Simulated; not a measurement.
# Dy4InGe4Ni2, a composed functional: a self-consistent calculation at fixed positions

Program: an electronic-structure code (development build), plane waves with its own PAW datasets. The cell is strained, with displaced atoms. It was generated, and needn't be a real material.

## Input

Lengths are in Å, energies in eV and positions fractional. Keys for the starting density, mixing and convergence are left out.

```yaml
crystal:
  lattice:
    - [0.006588, 4.087435, 0.000741]
    - [7.503811, -2.031688, 0.032377]
    - [2.15039, 0.002323, -6.459889]
  atoms:
    - { symbol: Dy, position: [0.459231, 0.831438, 0.381381] }
    - { symbol: Dy, position: [0.638844, 0.186595, 0.61803] }
    - { symbol: Dy, position: [0.316894, 0.664622, 0.952346] }
    - { symbol: Dy, position: [0.608533, 0.243943, 0.081344] }
    - { symbol: In, position: [0.011593, 0.013406, 0.008651] }
    - { symbol: Ge, position: [0.208905, 0.381367, 0.718527] }
    - { symbol: Ge, position: [0.777155, 0.621795, 0.223514] }
    - { symbol: Ge, position: [0.027846, 0.111871, 0.345669] }
    - { symbol: Ge, position: [0.958632, 0.848194, 0.694959] }
    - { symbol: Ni, position: [0.176618, 0.460282, 0.390163] }
    - { symbol: Ni, position: [0.835848, 0.542124, 0.705595] }
kpoints:
  mp_grid: { grid: [5, 3, 3], shift: [0.5, 0.0, 0.5] }
magnetization:
  spin_polarized: false
scf:
  occupations: { method: fermi_dirac }
  lower_state_search: "off"
hamiltonian:
  pseudopotentials: { kind: paw }
  xc: { exchange: { rpw86: 0.69, pbe: 0.31 }, correlation: pbesol }
basis:
  ecutwfc: 420
```

## Result

- Free energy: -77299.9943 eV per cell, -7027.2722 eV per atom (its zero depends on the PAW datasets)
- Energy extrapolated to zero smearing: -77298.6260 eV per cell
- Valence electrons: 185
- k-points at the start of the run: 23
- Spin: not polarised

Electrons near each atom are the smooth valence density's integral over a sphere (radii in Å: Dy 1.40, In 1.40, Ge 1.40, Ni 1.38). The spheres may overlap, only waves up to 11 Å⁻¹ are summed, and the values aren't ionic charges.

| Atom | Electrons |
|---|---|
| Dy 1 | 18.11 |
| Dy 2 | 18.16 |
| Dy 3 | 18.17 |
| Dy 4 | 18.21 |
| In 5 | 11.80 |
| Ge 6 | 13.60 |
| Ge 7 | 13.22 |
| Ge 8 | 13.41 |
| Ge 9 | 13.30 |
| Ni 10 | 17.97 |
| Ni 11 | 17.96 |

Long-wave Fourier components of the smooth valence density, as its integral over the cell times exp(-iG·r), in electrons:

| h k l | d, Å | Re | Im |
|---|---|---|---|
| 0 1 0 | 7.133 | -15.5 | -1.77 |
| 0 0 1 | 6.469 | -11.9 | 2.78 |
| 0 1 1 | 5.770 | 3.09 | -5.99 |
| 0 1 -1 | 4.186 | 0.02 | 14.9 |
| 1 0 0 | 3.933 | 8.38 | 3.37 |
| 1 -1 0 | 3.926 | -11.7 | 6.78 |
| 0 2 1 | 3.640 | -20.4 | -18.3 |
| 0 2 0 | 3.567 | -4.51 | -14.0 |
| 1 0 1 | 3.496 | -12.2 | 11.4 |
| 1 -1 -1 | 3.492 | -11.4 | -10.2 |
| 0 1 2 | 3.367 | -6.57 | -7.85 |
| 1 0 -1 | 3.240 | -0.79 | -10.6 |
| 1 -1 1 | 3.235 | 21.3 | -16.6 |
| 0 0 2 | 3.235 | -11.6 | -2.52 |

This state isn't known to be the ground state.
